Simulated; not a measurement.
# ErRb3, r2SCAN: a self-consistent calculation at fixed positions

Program: an electronic-structure code (development build), plane waves with its own PAW datasets. The cell is a known structure type with other elements put in, then strained and with its atoms displaced. It was generated, and needn't be a real material.

## Input

Lengths are in Å, energies in eV and positions fractional. Keys for the starting density, mixing and convergence are left out.

```yaml
crystal:
  lattice:
    - [5.217496, 0.019933, 0.020403]
    - [0.019933, 5.212768, -0.026819]
    - [0.020403, -0.026819, 5.289368]
  atoms:
    - { symbol: Er, position: [0.021148, 0.989689, 0.051146] }
    - { symbol: Rb, position: [0.953328, 0.490848, 0.478223] }
    - { symbol: Rb, position: [0.481859, 0.955588, 0.482456] }
    - { symbol: Rb, position: [0.516551, 0.491514, 0.980807] }
kpoints:
  mp_grid: { grid: [4, 4, 4], shift: [0.5, 0.0, 0.0] }
magnetization:
  spin_polarized: false
scf:
  occupations: { method: cold, width: 0.2961 }
hamiltonian:
  pseudopotentials: { kind: paw }
  xc: r2scan
basis:
  ecutwfc: 500
```

## Result

- Free energy: -21926.0435 eV per cell, -5481.5109 eV per atom (its zero depends on the PAW datasets)
- Energy extrapolated to zero smearing: -21925.9818 eV per cell
- Valence electrons: 49
- k-points at the start of the run: 32
- Spin: not polarised

Electrons near each atom are the smooth valence density's integral over a sphere (radii in Å: Er 1.40, Rb 1.40). The spheres may overlap, only waves up to 11 Å⁻¹ are summed, and the values aren't ionic charges.

| Atom | Electrons |
|---|---|
| Er 1 | 20.02 |
| Rb 2 | 7.55 |
| Rb 3 | 7.55 |
| Rb 4 | 7.55 |

Long-wave Fourier components of the smooth valence density, as its integral over the cell times exp(-iG·r), in electrons:

| h k l | d, Å | Re | Im |
|---|---|---|---|
| 0 0 1 | 5.289 | 11.2 | -6.69 |
| 1 0 0 | 5.217 | 11.8 | -0.64 |
| 0 1 0 | 5.212 | 11.8 | 2.27 |
| 0 1 -1 | 3.732 | 10.0 | 5.24 |
| 1 0 1 | 3.729 | 9.78 | -8.27 |
| 1 1 0 | 3.702 | 11.8 | -5.05 |
| 1 0 -1 | 3.700 | 11.0 | 3.39 |
| 0 1 1 | 3.694 | 10.9 | -5.98 |
| 1 -1 0 | 3.673 | 10.9 | -4.31 |
| 1 -1 1 | 3.035 | 24.8 | -6.16 |
| 1 1 -1 | 3.035 | 26.3 | 5.04 |
| 1 1 1 | 3.030 | 24.9 | -1.32 |
| 1 -1 -1 | 2.999 | 26.3 | -0.01 |
| 0 0 2 | 2.644 | 20.9 | -5.56 |

This state isn't known to be the ground state.
